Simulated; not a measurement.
# Rh3NdB, r2SCAN: a self-consistent calculation at fixed positions

Program: an electronic-structure code (development build), plane waves with its own PAW datasets. The cell matches entry 1511263 of the Crystallography Open Database, at 1.004 times its volume per atom.

## Input

Lengths are in Å, energies in eV and positions fractional. Keys for the starting density, mixing and convergence are left out.

```yaml
crystal:
  lattice:
    - [4.21575241, 0.0, 0.0]
    - [0.0, 4.21575241, 0.0]
    - [0.0, 0.0, 4.21575241]
  atoms:
    - { symbol: Rh, position: [0.0, 0.5, 0.5] }
    - { symbol: Rh, position: [0.5, 0.0, 0.5] }
    - { symbol: Rh, position: [0.5, 0.5, 0.0] }
    - { symbol: Nd, position: [0.0, 0.0, 0.0] }
    - { symbol: B, position: [0.5, 0.5, 0.5] }
kpoints:
  mp_grid: { grid: [4, 4, 4], shift: [0.5, 0.5, 0.5] }
magnetization:
  spin_polarized: false
scf:
  occupations: { method: fermi_dirac }
  lower_state_search: standard
hamiltonian:
  pseudopotentials: { kind: paw }
  xc: r2scan
basis:
  ecutwfc: 500
```

## Result

- Free energy: -26748.6797 eV per cell, -5349.7359 eV per atom (its zero depends on the PAW datasets)
- Energy extrapolated to zero smearing: -26748.4705 eV per cell
- Valence electrons: 68
- k-points at the start of the run: 32 (the crystal's symmetry wasn't imposed)
- Spin: not polarised

Electrons near each atom are the smooth valence density's integral over a sphere (radii in Å: Rh 1.40, Nd 1.40, B 1.15). The spheres may overlap, only waves up to 11 Å⁻¹ are summed, and the values aren't ionic charges.

| Atom | Electrons |
|---|---|
| Rh 1 | 16.49 |
| Rh 2 | 16.49 |
| Rh 3 | 16.49 |
| Nd 4 | 11.62 |
| B 5 | 3.34 |

Long-wave Fourier components of the smooth valence density, as its integral over the cell times exp(-iG·r), in electrons:

| h k l | d, Å | Re | Im |
|---|---|---|---|
| 0 0 1 | 4.216 | -6.15 | 0.00 |
| 0 1 0 | 4.216 | -6.15 | 0.00 |
| 1 0 0 | 4.216 | -6.15 | 0.00 |
| 0 1 1 | 2.981 | -2.94 | 0.00 |
| 0 1 -1 | 2.981 | -2.94 | 0.00 |
| 1 0 1 | 2.981 | -2.94 | 0.00 |
| 1 0 -1 | 2.981 | -2.94 | 0.00 |
| 1 1 0 | 2.981 | -2.94 | 0.00 |
| 1 -1 0 | 2.981 | -2.94 | 0.00 |
| 1 1 1 | 2.434 | 29.9 | 0.00 |
| 1 1 -1 | 2.434 | 29.9 | 0.00 |
| 1 -1 1 | 2.434 | 29.9 | 0.00 |
| 1 -1 -1 | 2.434 | 29.9 | 0.00 |
| 0 0 2 | 2.108 | 25.7 | 0.00 |

This state isn't known to be the ground state.
